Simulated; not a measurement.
# C3BH9, r2SCAN: a self-consistent calculation at fixed positions

Program: an electronic-structure code (development build), plane waves with its own PAW datasets. The system is an isolated atom, molecule or cluster in a periodic box.

## Input

Lengths are in Å, energies in eV and positions fractional. Keys for the starting density, mixing and convergence are left out.

```yaml
crystal:
  lattice:
    - [14.557765, 0.0, 0.0]
    - [0.0, 14.117317, 0.0]
    - [0.0, 0.0, 14.327834]
  atoms:
    - { symbol: C, position: [0.554646126, 0.432695044, 0.445199994] }
    - { symbol: C, position: [0.555027473, 0.537075741, 0.471025199] }
    - { symbol: C, position: [0.534038109, 0.542521769, 0.577365615] }
    - { symbol: B, position: [0.425233727, 0.529269253, 0.590961479] }
    - { symbol: H, position: [0.487230415, 0.410653581, 0.436944032] }
    - { symbol: H, position: [0.591291419, 0.422733523, 0.380697039] }
    - { symbol: H, position: [0.58546782, 0.386373998, 0.496638103] }
    - { symbol: H, position: [0.508599942, 0.576908891, 0.431911587] }
    - { symbol: H, position: [0.62531583, 0.561197694, 0.463675945] }
    - { symbol: H, position: [0.572496908, 0.49316941, 0.613357949] }
    - { symbol: H, position: [0.552674458, 0.613626002, 0.597195628] }
    - { symbol: H, position: [0.400304727, 0.452371558, 0.619302961] }
    - { symbol: H, position: [0.37468417, 0.586332419, 0.574786453] }
kpoints:
  mp_grid: { grid: [1, 1, 1], shift: [0.0, 0.0, 0.0] }
magnetization:
  spin_polarized: false
scf:
  occupations: { method: gaussian, width: 0.1968 }
  lower_state_search: "off"
hamiltonian:
  pseudopotentials: { kind: paw }
  xc: r2scan
basis:
  ecutwfc: 500
```

## Result

- Free energy: -1055.6260 eV per cell, -81.2020 eV per atom (its zero depends on the PAW datasets)
- Energy extrapolated to zero smearing: -1055.6260 eV per cell
- Valence electrons: 24
- k-points at the start of the run: 1
- Spin: not polarised

Electrons near each atom are the smooth valence density's integral over a sphere (radii in Å: C 1.06, B 1.15, H 0.66). The spheres may overlap, only waves up to 11 Å⁻¹ are summed, and the values aren't ionic charges.

| Atom | Electrons |
|---|---|
| C 1 | 4.75 |
| C 2 | 4.69 |
| C 3 | 4.66 |
| B 4 | 3.30 |
| H 5 | 0.96 |
| H 6 | 0.90 |
| H 7 | 0.89 |
| H 8 | 0.95 |
| H 9 | 0.90 |
| H 10 | 0.96 |
| H 11 | 0.90 |
| H 12 | 0.79 |
| H 13 | 0.87 |

Long-wave Fourier components of the smooth valence density, as its integral over the cell times exp(-iG·r), in electrons:

| h k l | d, Å | Re | Im |
|---|---|---|---|
| 1 0 0 | 14.558 | -21.4 | 3.30 |
| 0 0 1 | 14.328 | -21.0 | 2.02 |
| 0 1 0 | 14.117 | -21.7 | 0.86 |
| 1 0 1 | 10.212 | 20.5 | -4.85 |
| 1 0 -1 | 10.212 | 17.0 | -1.49 |
| 1 1 0 | 10.135 | 19.8 | -3.65 |
| 1 -1 0 | 10.135 | 18.8 | -2.20 |
| 0 1 1 | 10.056 | 17.2 | -2.73 |
| 0 1 -1 | 10.056 | 20.7 | 1.22 |
| 1 1 1 | 8.274 | -17.4 | 4.84 |
| 1 1 -1 | 8.274 | -17.3 | 2.05 |
| 1 -1 1 | 8.274 | -19.7 | 4.10 |
| 1 -1 -1 | 8.274 | -13.3 | 0.28 |
| 2 0 0 | 7.279 | 14.7 | -6.08 |

This state isn't known to be the ground state.
